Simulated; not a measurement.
# O4CaGeLi2, BLYP: a self-consistent calculation at fixed positions

Program: an electronic-structure code (development build), plane waves with its own PAW datasets. The cell is strained, with displaced atoms. It was generated, and needn't be a real material.

## Input

Lengths are in Å, energies in eV and positions fractional. Keys for the starting density, mixing and convergence are left out.

```yaml
crystal:
  lattice:
    - [-2.624985, 2.650025, 3.347697]
    - [2.59201, -2.661325, 3.330801]
    - [2.612943, 2.649284, -3.356506]
  atoms:
    - { symbol: O, position: [0.310271, 0.321972, 0.360878] }
    - { symbol: O, position: [0.640009, 0.09292, 0.038002] }
    - { symbol: O, position: [0.945953, 0.973498, 0.627211] }
    - { symbol: O, position: [0.070839, 0.701526, 0.088766] }
    - { symbol: Ca, position: [0.471338, 0.494377, 0.014452] }
    - { symbol: Ge, position: [0.00781, 0.019226, 0.00024] }
    - { symbol: Li, position: [0.739672, 0.238656, 0.476131] }
    - { symbol: Li, position: [0.211745, 0.781992, 0.518976] }
kpoints:
  mp_grid: { grid: [4, 5, 5], shift: [0.5, 0.5, 0.5] }
magnetization:
  spin_polarized: false
scf:
  occupations: { method: fermi_dirac }
  lower_state_search: "off"
hamiltonian:
  pseudopotentials: { kind: paw }
  xc: blyp
basis:
  ecutwfc: 420
```

## Result

- Free energy: -8821.9835 eV per cell, -1102.7479 eV per atom (its zero depends on the PAW datasets)
- Energy extrapolated to zero smearing: -8821.9835 eV per cell
- Valence electrons: 54
- k-points at the start of the run: 50
- Spin: not polarised

Electrons near each atom are the smooth valence density's integral over a sphere (radii in Å: O 0.95, Ca 1.40, Ge 1.40, Li 1.40). The spheres may overlap, only waves up to 11 Å⁻¹ are summed, and the values aren't ionic charges.

| Atom | Electrons |
|---|---|
| O 1 | 5.94 |
| O 2 | 5.70 |
| O 3 | 5.87 |
| O 4 | 5.71 |
| Ca 5 | 8.49 |
| Ge 6 | 15.52 |
| Li 7 | 3.72 |
| Li 8 | 3.99 |

Long-wave Fourier components of the smooth valence density, as the integral over the cell of the density times exp(-iG·r), in electrons:

| h k l | d, Å | Re | Im |
|---|---|---|---|
| 0 1 -1 | 4.158 | 7.04 | -3.63 |
| 1 0 0 | 4.144 | 8.87 | -3.10 |
| 1 0 -1 | 4.125 | 7.13 | -1.85 |
| 0 1 0 | 4.086 | 10.2 | -3.37 |
| 1 -1 0 | 3.722 | 14.7 | -0.19 |
| 0 0 1 | 3.705 | 15.4 | -4.93 |
| 1 1 -1 | 3.339 | 6.12 | -0.59 |
| 1 -1 1 | 2.650 | 3.79 | 1.81 |
| 1 -1 -1 | 2.602 | 6.66 | -1.79 |
| 1 1 -2 | 2.492 | 12.1 | 11.7 |
| 2 0 -1 | 2.491 | 19.3 | -11.0 |
| 0 2 -1 | 2.480 | 14.6 | -16.0 |
| 1 1 0 | 2.469 | 17.3 | 12.5 |
| 2 -1 0 | 2.231 | 3.21 | -7.74 |

This state isn't known to be the ground state.
